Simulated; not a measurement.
# V3Ga10, PBEsol: a self-consistent calculation at fixed positions

Program: an electronic-structure code (development build), plane waves with its own PAW datasets. The cell is a crystal's, with a point defect. It was generated, and needn't be a real material.

## Input

Lengths are in Å, energies in eV and positions fractional. Keys for the starting density, mixing and convergence are left out.

```yaml
crystal:
  lattice:
    - [8.725865, -0.140849, -0.053429]
    - [-0.140849, 8.791526, 0.145879]
    - [-0.016044, 0.043806, 2.561725]
  atoms:
    - { symbol: V, position: [0.344363, 0.840038, 0.415173] }
    - { symbol: V, position: [0.157437, 0.308988, 0.44415] }
    - { symbol: V, position: [0.691817, 0.207344, 0.525979] }
    - { symbol: Ga, position: [0.320496, 0.592837, 0.994603] }
    - { symbol: Ga, position: [0.461766, 0.315351, 0.942082] }
    - { symbol: Ga, position: [0.705947, 0.455548, 0.083204] }
    - { symbol: Ga, position: [0.570398, 0.749499, 0.929087] }
    - { symbol: Ga, position: [0.79276, 0.945013, 0.057912] }
    - { symbol: Ga, position: [0.944937, 0.217477, 0.030348] }
    - { symbol: Ga, position: [0.226335, 0.062144, 0.921611] }
    - { symbol: Ga, position: [0.026433, 0.797053, 0.973223] }
    - { symbol: Ga, position: [0.524688, 0.032005, 0.05862] }
    - { symbol: Ga, position: [0.010658, 0.486363, 0.835495] }
kpoints:
  mp_grid: { grid: [2, 2, 7], shift: [0.5, 0.0, 0.0] }
magnetization:
  spin_polarized: false
scf:
  occupations: { method: fermi_dirac }
  lower_state_search: "off"
hamiltonian:
  pseudopotentials: { kind: paw }
  xc: pbesol
basis:
  ecutwfc: 420
```

## Result

- Free energy: -46087.4007 eV per cell, -3545.1847 eV per atom (its zero depends on the PAW datasets)
- Energy extrapolated to zero smearing: -46087.3084 eV per cell
- Valence electrons: 169
- k-points at the start of the run: 14
- Spin: not polarised

Electrons near each atom are the smooth valence density's integral over a sphere (radii in Å: V 1.40, Ga 1.40). The spheres may overlap, only waves up to 11 Å⁻¹ are summed, and the values aren't ionic charges.

| Atom | Electrons |
|---|---|
| V 1 | 12.68 |
| V 2 | 12.72 |
| V 3 | 12.80 |
| Ga 4 | 12.28 |
| Ga 5 | 12.37 |
| Ga 6 | 12.27 |
| Ga 7 | 12.39 |
| Ga 8 | 12.35 |
| Ga 9 | 12.70 |
| Ga 10 | 12.38 |
| Ga 11 | 12.05 |
| Ga 12 | 12.75 |
| Ga 13 | 12.43 |

Long-wave Fourier components of the smooth valence density, as its integral over the cell times exp(-iG·r), in electrons:

| h k l | d, Å | Re | Im |
|---|---|---|---|
| 0 1 0 | 8.784 | 7.18 | -12.8 |
| 1 0 0 | 8.722 | -7.28 | -2.94 |
| 1 -1 0 | 6.290 | -16.6 | 10.5 |
| 1 1 0 | 6.093 | 0.77 | -4.47 |
| 0 2 0 | 4.392 | -8.29 | 13.3 |
| 2 0 0 | 4.361 | 4.44 | -6.55 |
| 1 -2 0 | 3.974 | 4.68 | -0.99 |
| 2 -1 0 | 3.957 | 4.40 | -0.05 |
| 1 2 0 | 3.874 | -4.73 | 6.99 |
| 2 1 0 | 3.857 | -16.0 | 7.91 |
| 2 -2 0 | 3.145 | -19.6 | -1.32 |
| 2 2 0 | 3.046 | -20.5 | 11.8 |
| 0 3 0 | 2.928 | -7.86 | 0.44 |
| 3 0 0 | 2.907 | 16.5 | -0.54 |

This state isn't known to be the ground state.
